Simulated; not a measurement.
# Sn2Sb4Zn2, r2SCAN: a self-consistent calculation at fixed positions

Program: an electronic-structure code (development build), plane waves with its own PAW datasets. The cell is a known structure type with other elements put in, at an estimated volume. It was generated, and needn't be a real material.

## Input

Lengths are in Å, energies in eV and positions fractional. Keys for the starting density, mixing and convergence are left out.

```yaml
crystal:
  lattice:
    - [0.0, 6.212256, 0.0]
    - [6.212256, 0.0, 0.0]
    - [3.106128, 3.106128, -6.212256]
  atoms:
    - { symbol: Sn, position: [0.5, 0.5, 0.0] }
    - { symbol: Sn, position: [0.25, 0.75, 0.5] }
    - { symbol: Sb, position: [0.375, 0.362, 0.75] }
    - { symbol: Sb, position: [0.638, 0.125, 0.25] }
    - { symbol: Sb, position: [0.875, 0.888, 0.75] }
    - { symbol: Sb, position: [0.112, 0.625, 0.25] }
    - { symbol: Zn, position: [0.0, 0.0, 0.0] }
    - { symbol: Zn, position: [0.75, 0.25, 0.5] }
kpoints:
  mp_grid: { grid: [3, 3, 3], shift: [0.0, 0.0, 0.5] }
magnetization:
  spin_polarized: false
scf:
  occupations: { method: fermi_dirac }
  lower_state_search: "off"
hamiltonian:
  pseudopotentials: { kind: paw }
  xc: r2scan
basis:
  ecutwfc: 500
```

## Result

- Free energy: -44725.7551 eV per cell, -5590.7194 eV per atom (its zero depends on the PAW datasets)
- Energy extrapolated to zero smearing: -44725.7547 eV per cell
- Valence electrons: 112
- k-points at the start of the run: 6
- Spin: not polarised

Electrons near each atom are the smooth valence density's integral over a sphere (radii in Å: Sn 1.40, Sb 1.40, Zn 1.40). The spheres may overlap, only waves up to 11 Å⁻¹ are summed, and the values aren't ionic charges.

| Atom | Electrons |
|---|---|
| Sn 1 | 12.37 |
| Sn 2 | 12.37 |
| Sb 3 | 13.23 |
| Sb 4 | 13.23 |
| Sb 5 | 13.23 |
| Sb 6 | 13.23 |
| Zn 7 | 11.31 |
| Zn 8 | 11.31 |

Long-wave Fourier components of the smooth valence density, as its integral over the cell times exp(-iG·r), in electrons:

| h k l | d, Å | Re | Im |
|---|---|---|---|
| 0 1 0 | 5.556 | 0.52 | -0.52 |
| 0 1 1 | 5.556 | 0.52 | 0.52 |
| 1 0 0 | 5.556 | 0.52 | 0.52 |
| 1 0 1 | 5.556 | 0.52 | -0.52 |
| 1 1 0 | 3.587 | 37.1 | 40.6 |
| 1 1 2 | 3.587 | 37.1 | -40.6 |
| 1 -1 1 | 3.587 | 37.1 | 40.6 |
| 1 -1 -1 | 3.587 | 37.1 | -40.6 |
| 0 1 2 | 3.446 | -1.10 | 1.10 |
| 0 1 -1 | 3.446 | -1.10 | -1.10 |
| 1 0 2 | 3.446 | -1.10 | -1.10 |
| 1 0 -1 | 3.446 | -1.10 | 1.10 |
| 0 0 2 | 3.106 | -2.63 | 0.00 |
| 0 2 1 | 3.106 | -2.40 | 0.00 |

This state isn't known to be the ground state.
